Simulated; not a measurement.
# N2Co2F8, PBEsol: a self-consistent calculation at fixed positions

Program: an electronic-structure code (development build), plane waves with its own PAW datasets. The cell is a known structure type with other elements put in, at an estimated volume. It was generated, and needn't be a real material.

## Input

Lengths are in Å, energies in eV and positions fractional. Keys for the starting density, mixing and convergence are left out.

```yaml
crystal:
  lattice:
    - [3.670827, 0.0, 0.0]
    - [1.835413, -6.379011, 0.0]
    - [0.0, 0.0, -5.105542]
  atoms:
    - { symbol: "N", position: [0.14761, 0.70478, 0.03588] }
    - { symbol: "N", position: [0.85239, 0.29522, 0.53588] }
    - { symbol: Co, position: [0.58712, 0.82576, 0.49636] }
    - { symbol: Co, position: [0.41288, 0.17424, 0.99636] }
    - { symbol: F, position: [0.3004, 0.3992, 0.7967] }
    - { symbol: F, position: [0.6996, 0.6008, 0.2967] }
    - { symbol: F, position: [0.3332, 0.3336, 0.2717] }
    - { symbol: F, position: [0.6668, 0.6664, 0.7717] }
    - { symbol: F, position: [0.5284, 0.9432, 0.1755] }
    - { symbol: F, position: [0.4716, 0.0568, 0.6755] }
    - { symbol: F, position: [0.9204, 0.1592, 0.9898] }
    - { symbol: F, position: [0.0796, 0.8408, 0.4898] }
kpoints:
  mp_grid: { grid: [5, 3, 4], shift: [0.0, 0.5, 0.5] }
magnetization:
  spin_polarized: false
scf:
  occupations: { method: fermi_dirac }
  lower_state_search: "off"
hamiltonian:
  pseudopotentials: { kind: paw }
  xc: pbesol
basis:
  ecutwfc: 420
```

## Result

- Free energy: -17325.4731 eV per cell, -1443.7894 eV per atom (its zero depends on the PAW datasets)
- Energy extrapolated to zero smearing: -17325.2735 eV per cell
- Valence electrons: 100
- k-points at the start of the run: 16
- Spin: not polarised

Electrons near each atom are the smooth valence density's integral over a sphere (radii in Å: N 1.02, Co 1.39, F 0.96). The spheres may overlap, only waves up to 11 Å⁻¹ are summed, and the values aren't ionic charges.

| Atom | Electrons |
|---|---|
| N 1 | 3.95 |
| N 2 | 3.95 |
| Co 3 | 19.07 |
| Co 4 | 19.07 |
| F 5 | 6.60 |
| F 6 | 6.60 |
| F 7 | 6.62 |
| F 8 | 6.62 |
| F 9 | 6.78 |
| F 10 | 6.78 |
| F 11 | 6.72 |
| F 12 | 6.72 |

Long-wave Fourier components of the smooth valence density, as its integral over the cell times exp(-iG·r), in electrons:

| h k l | d, Å | Re | Im |
|---|---|---|---|
| 0 1 0 | 6.379 | 13.9 | 0.00 |
| 0 1 1 | 3.986 | 3.06 | -26.5 |
| 0 1 -1 | 3.986 | -3.06 | -26.5 |
| 1 0 0 | 3.528 | -29.0 | 0.00 |
| 1 1 0 | 3.528 | -29.0 | 0.00 |
| 0 2 0 | 3.189 | -18.6 | 0.00 |
| 1 0 1 | 2.902 | 1.06 | -13.0 |
| 1 0 -1 | 2.902 | -1.06 | -13.0 |
| 1 1 1 | 2.902 | -1.06 | 13.0 |
| 1 1 -1 | 2.902 | 1.06 | 13.0 |
| 1 2 0 | 2.779 | 6.88 | 0.00 |
| 1 -1 0 | 2.779 | 6.88 | 0.00 |
| 0 2 1 | 2.705 | 5.70 | -26.5 |
| 0 2 -1 | 2.705 | -5.70 | -26.5 |

This state isn't known to be the ground state.
